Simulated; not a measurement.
# BaRb2F6, PBE: a self-consistent calculation at fixed positions

Program: an electronic-structure code (development build), plane waves with its own PAW datasets. The cell is disordered. It was generated, and needn't be a real material.

## Input

Lengths are in Å, energies in eV and positions fractional. Keys for the starting density, mixing and convergence are left out.

```yaml
crystal:
  lattice:
    - [6.693188, 0.076453, -0.642393]
    - [0.573221, 4.605386, 0.398062]
    - [0.130202, 0.107624, 6.059551]
  atoms:
    - { symbol: Ba, position: [0.004239, 0.440343, 0.957994] }
    - { symbol: Rb, position: [0.406109, 0.849066, 0.758296] }
    - { symbol: Rb, position: [0.677282, 0.349119, 0.406036] }
    - { symbol: F, position: [0.416948, 0.325844, 0.027725] }
    - { symbol: F, position: [0.617698, 0.296707, 0.855528] }
    - { symbol: F, position: [0.757136, 0.989405, 0.006516] }
    - { symbol: F, position: [0.228745, 0.398896, 0.608251] }
    - { symbol: F, position: [0.193369, 0.883253, 0.128082] }
    - { symbol: F, position: [0.532839, 0.923824, 0.183133] }
kpoints:
  mp_grid: { grid: [3, 4, 3], shift: [0.5, 0.0, 0.0] }
magnetization:
  spin_polarized: false
scf:
  occupations: { method: fermi_dirac }
  lower_state_search: "off"
hamiltonian:
  pseudopotentials: { kind: paw }
  xc: pbe
basis:
  ecutwfc: 420
```

## Result

- Free energy: -17334.1550 eV per cell, -1926.0172 eV per atom (its zero depends on the PAW datasets)
- Energy extrapolated to zero smearing: -17334.0338 eV per cell
- Valence electrons: 70
- k-points at the start of the run: 19
- Spin: not polarised

Electrons near each atom are the smooth valence density's integral over a sphere (radii in Å: Ba 1.40, Rb 1.40, F 0.96). The spheres may overlap, only waves up to 11 Å⁻¹ are summed, and the values aren't ionic charges.

| Atom | Electrons |
|---|---|
| Ba 1 | 7.31 |
| Rb 2 | 7.51 |
| Rb 3 | 7.46 |
| F 4 | 6.58 |
| F 5 | 6.62 |
| F 6 | 6.60 |
| F 7 | 6.66 |
| F 8 | 6.62 |
| F 9 | 6.55 |

Long-wave Fourier components of the smooth valence density, as its integral over the cell times exp(-iG·r), in electrons:

| h k l | d, Å | Re | Im |
|---|---|---|---|
| 1 0 0 | 6.645 | -15.7 | -1.87 |
| 0 0 1 | 6.004 | 20.9 | 2.05 |
| 1 0 -1 | 4.665 | -5.67 | 2.59 |
| 0 1 0 | 4.590 | 1.32 | -9.94 |
| 1 0 1 | 4.271 | 1.33 | 2.27 |
| 1 1 0 | 4.039 | 0.60 | 6.99 |
| 0 1 1 | 3.870 | 15.1 | -8.24 |
| 1 -1 0 | 3.559 | -12.1 | -0.03 |
| 0 1 -1 | 3.458 | 4.32 | 9.31 |
| 1 1 1 | 3.429 | -2.90 | 5.22 |
| 2 0 0 | 3.322 | -4.21 | -7.47 |
| 1 1 -1 | 3.279 | 2.06 | 7.48 |
| 1 -1 -1 | 3.265 | 0.98 | -2.15 |
| 2 0 -1 | 3.022 | 10.8 | 3.38 |

This state isn't known to be the ground state.
